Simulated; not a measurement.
# BaSnAg2Se4, PBE: a self-consistent calculation at fixed positions

Program: an electronic-structure code (development build), plane waves with its own PAW datasets. The cell matches entry 4000566 of the Crystallography Open Database, at 0.977 times its volume per atom.

## Input

Lengths are in Å, energies in eV and positions fractional. Keys for the starting density, mixing and convergence are left out.

```yaml
crystal:
  lattice:
    - [-3.530103, 3.720613, 4.136413]
    - [3.530103, -3.720613, 4.136413]
    - [3.530103, 3.720613, -4.136413]
  atoms:
    - { symbol: Ba, position: [0.0, 0.0, 0.0] }
    - { symbol: Sn, position: [0.5, 0.5, 0.0] }
    - { symbol: Ag, position: [0.69269, 0.19269, 0.5] }
    - { symbol: Ag, position: [0.30731, 0.80731, 0.5] }
    - { symbol: Se, position: [0.52386, 0.53313, 0.40103] }
    - { symbol: Se, position: [0.1321, 0.12283, 0.59897] }
    - { symbol: Se, position: [0.47614, 0.87717, 0.00927] }
    - { symbol: Se, position: [0.8679, 0.46687, 0.99073] }
kpoints:
  mp_grid: { grid: [3, 4, 4], shift: [0.0, 0.0, 0.5] }
magnetization:
  spin_polarized: false
scf:
  occupations: { method: fermi_dirac }
  lower_state_search: "off"
hamiltonian:
  pseudopotentials: { kind: paw }
  xc: pbe
basis:
  ecutwfc: 420
```

## Result

- Free energy: -49036.9077 eV per cell, -6129.6135 eV per atom (its zero depends on the PAW datasets)
- Energy extrapolated to zero smearing: -49036.9059 eV per cell
- Valence electrons: 126
- k-points at the start of the run: 24
- Spin: not polarised

Electrons near each atom are the smooth valence density's integral over a sphere (radii in Å: Ba 1.40, Sn 1.40, Ag 1.40, Se 1.40). The spheres may overlap, only waves up to 11 Å⁻¹ are summed, and the values aren't ionic charges.

| Atom | Electrons |
|---|---|
| Ba 1 | 7.31 |
| Sn 2 | 12.41 |
| Ag 3 | 18.04 |
| Ag 4 | 18.04 |
| Se 5 | 15.10 |
| Se 6 | 15.10 |
| Se 7 | 15.10 |
| Se 8 | 15.10 |

Long-wave Fourier components of the smooth valence density, as its integral over the cell times exp(-iG·r), in electrons:

| h k l | d, Å | Re | Im |
|---|---|---|---|
| 0 1 -1 | 5.532 | -25.2 | 0.00 |
| 1 0 0 | 5.532 | -25.2 | 0.00 |
| 0 1 0 | 5.370 | -0.29 | 0.00 |
| 1 0 -1 | 5.370 | -0.29 | 0.00 |
| 1 -1 0 | 5.122 | -9.84 | 0.00 |
| 0 0 1 | 5.122 | -9.84 | 0.00 |
| 1 1 -1 | 4.136 | -35.9 | 0.00 |
| 1 -1 1 | 3.721 | 4.72 | 0.00 |
| 1 -1 -1 | 3.530 | 1.01 | 0.00 |
| 1 1 -2 | 3.218 | 29.9 | -34.3 |
| 2 0 -1 | 3.218 | 29.9 | 34.3 |
| 0 2 -1 | 3.218 | 29.9 | 34.3 |
| 1 1 0 | 3.218 | 29.9 | -34.3 |
| 0 1 -2 | 3.058 | 8.84 | 23.6 |

This state isn't known to be the ground state.
